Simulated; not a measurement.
# F12Ag2Pd2, a composed functional: a self-consistent calculation at fixed positions

Program: an electronic-structure code (development build), plane waves with its own PAW datasets. The cell is strained, with displaced atoms. It was generated, and needn't be a real material.

## Input

Lengths are in Å, energies in eV and positions fractional. Keys for the starting density, mixing and convergence are left out.

```yaml
crystal:
  lattice:
    - [2.447104, 4.312585, -0.019988]
    - [-4.9939, -0.05691, 0.038551]
    - [-2.341417, -1.28324, 9.603972]
  atoms:
    - { symbol: F, position: [0.353874, 0.997967, 0.127116] }
    - { symbol: F, position: [0.612678, 0.096025, 0.872683] }
    - { symbol: F, position: [0.011922, 0.474813, 0.356851] }
    - { symbol: F, position: [0.945762, 0.542793, 0.629484] }
    - { symbol: Ag, position: [0.507569, 0.544194, 0.491207] }
    - { symbol: F, position: [0.742679, 0.869142, 0.374847] }
    - { symbol: F, position: [0.223956, 0.096906, 0.632614] }
    - { symbol: Ag, position: [0.031031, 0.024512, 0.996306] }
    - { symbol: F, position: [0.383224, 0.169515, 0.357493] }
    - { symbol: F, position: [0.535372, 0.816704, 0.628073] }
    - { symbol: F, position: [0.975714, 0.224762, 0.115938] }
    - { symbol: F, position: [0.950311, 0.717235, 0.873271] }
    - { symbol: F, position: [0.632773, 0.550847, 0.108331] }
    - { symbol: F, position: [0.350608, 0.478735, 0.868149] }
    - { symbol: Pd, position: [0.684646, 0.19471, 0.262985] }
    - { symbol: Pd, position: [0.241991, 0.738795, 0.77053] }
kpoints:
  mp_grid: { grid: [4, 4, 2], shift: [0.0, 0.0, 0.0] }
magnetization:
  spin_polarized: false
scf:
  occupations: { method: methfessel_paxton, width: 0.0526 }
  lower_state_search: "off"
hamiltonian:
  pseudopotentials: { kind: paw }
  xc: { exchange: { slater: 0.68, rpbe: 0.32 }, correlation: pbe }
basis:
  ecutwfc: 420
```

## Result

- Free energy: -38133.0171 eV per cell, -2383.3136 eV per atom (its zero depends on the PAW datasets)
- Energy extrapolated to zero smearing: -38133.0179 eV per cell
- Valence electrons: 158
- k-points at the start of the run: 20
- Spin: not polarised

Electrons near each atom are the smooth valence density's integral over a sphere (radii in Å: F 0.96, Ag 1.40, Pd 1.40). The spheres may overlap, only waves up to 11 Å⁻¹ are summed, and the values aren't ionic charges.

| Atom | Electrons |
|---|---|
| F 1 | 6.80 |
| F 2 | 6.58 |
| F 3 | 6.74 |
| F 4 | 6.68 |
| Ag 5 | 18.33 |
| F 6 | 6.84 |
| F 7 | 6.63 |
| Ag 8 | 18.49 |
| F 9 | 6.64 |
| F 10 | 6.60 |
| F 11 | 6.66 |
| F 12 | 6.67 |
| F 13 | 6.57 |
| F 14 | 6.85 |
| Pd 15 | 18.32 |
| Pd 16 | 18.56 |

Long-wave Fourier components of the smooth valence density, as its integral over the cell times exp(-iG·r), in electrons:

| h k l | d, Å | Re | Im |
|---|---|---|---|
| 0 0 1 | 9.585 | 2.78 | -0.14 |
| 0 0 2 | 4.793 | -0.22 | 8.15 |
| 0 1 0 | 4.266 | 5.82 | 2.06 |
| 1 -1 -1 | 4.257 | 2.19 | -2.24 |
| 1 0 0 | 4.248 | -7.33 | -2.86 |
| 1 -1 0 | 4.149 | 0.05 | -2.69 |
| 0 1 1 | 4.136 | -9.09 | -13.9 |
| 1 0 -1 | 4.086 | -2.66 | -10.6 |
| 1 0 1 | 3.709 | 51.2 | 1.74 |
| 0 1 -1 | 3.695 | 56.6 | -0.41 |
| 1 -1 -2 | 3.675 | 57.2 | 8.60 |
| 1 -1 1 | 3.476 | 1.00 | -6.99 |
| 0 1 2 | 3.457 | -5.12 | -1.92 |
| 1 0 -2 | 3.407 | 6.78 | 3.17 |

This state isn't known to be the ground state.
